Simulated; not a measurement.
# CePt3RbF3V, a composed functional: a self-consistent calculation at fixed positions

Program: an electronic-structure code (development build), plane waves with its own PAW datasets. The cell is a stack of two films. It was generated, and needn't be a real material.

## Input

Lengths are in Å, energies in eV and positions fractional. Keys for the starting density, mixing and convergence are left out.

```yaml
crystal:
  lattice:
    - [4.289387, 0.013043, -0.0201]
    - [0.013043, 4.253933, -0.009566]
    - [-0.044549, -0.021201, 9.565013]
  atoms:
    - { symbol: Ce, position: [0.817692, 0.306322, 0.35215] }
    - { symbol: Pt, position: [0.298484, 0.815841, 0.333867] }
    - { symbol: Pt, position: [0.754606, 0.784511, 0.111693] }
    - { symbol: Pt, position: [0.322485, 0.249386, 0.104329] }
    - { symbol: Rb, position: [0.108461, 0.093694, 0.818347] }
    - { symbol: F, position: [0.658827, 0.115276, 0.579468] }
    - { symbol: F, position: [0.694338, 0.587284, 0.805902] }
    - { symbol: F, position: [0.153747, 0.557171, 0.604672] }
    - { symbol: V, position: [0.68664, 0.587546, 0.617444] }
kpoints:
  mp_grid: { grid: [4, 4, 2], shift: [0.5, 0.0, 0.5] }
magnetization:
  spin_polarized: false
scf:
  occupations: { method: methfessel_paxton, width: 0.0261 }
  lower_state_search: standard
hamiltonian:
  pseudopotentials: { kind: paw }
  xc: { exchange: r2scan, correlation: pbesol }
basis:
  ecutwfc: 500
```

## Result

- Free energy: -52893.3645 eV per cell, -5877.0405 eV per atom (its zero depends on the PAW datasets)
- Energy extrapolated to zero smearing: -52893.3645 eV per cell
- Valence electrons: 109
- k-points at the start of the run: 16
- Spin: not polarised

Electrons near each atom are the smooth valence density's integral over a sphere (radii in Å: Ce 1.40, Pt 1.40, Rb 1.40, F 0.96, V 1.40). The spheres may overlap, only waves up to 11 Å⁻¹ are summed, and the values aren't ionic charges.

| Atom | Electrons |
|---|---|
| Ce 1 | 9.31 |
| Pt 2 | 16.94 |
| Pt 3 | 16.79 |
| Pt 4 | 16.83 |
| Rb 5 | 7.52 |
| F 6 | 6.76 |
| F 7 | 6.79 |
| F 8 | 6.75 |
| V 9 | 12.45 |

Long-wave Fourier components of the smooth valence density, as its integral over the cell times exp(-iG·r), in electrons:

| h k l | d, Å | Re | Im |
|---|---|---|---|
| 0 0 1 | 9.565 | -3.13 | -15.3 |
| 0 0 2 | 4.782 | -6.10 | -21.4 |
| 1 0 0 | 4.289 | -8.24 | 6.07 |
| 0 1 0 | 4.254 | -4.05 | 9.12 |
| 1 0 -1 | 3.927 | 12.5 | -7.66 |
| 1 0 1 | 3.900 | -12.4 | 1.57 |
| 0 1 -1 | 3.893 | 4.61 | 7.10 |
| 0 1 1 | 3.880 | 10.5 | -17.5 |
| 1 0 -2 | 3.208 | -14.8 | -4.38 |
| 0 0 3 | 3.188 | 3.57 | -8.71 |
| 0 1 -2 | 3.185 | 1.74 | -15.1 |
| 1 0 2 | 3.178 | 10.5 | 10.9 |
| 0 1 2 | 3.171 | -1.49 | 1.77 |
| 1 1 0 | 3.030 | -10.6 | -10.1 |

This state isn't known to be the ground state.
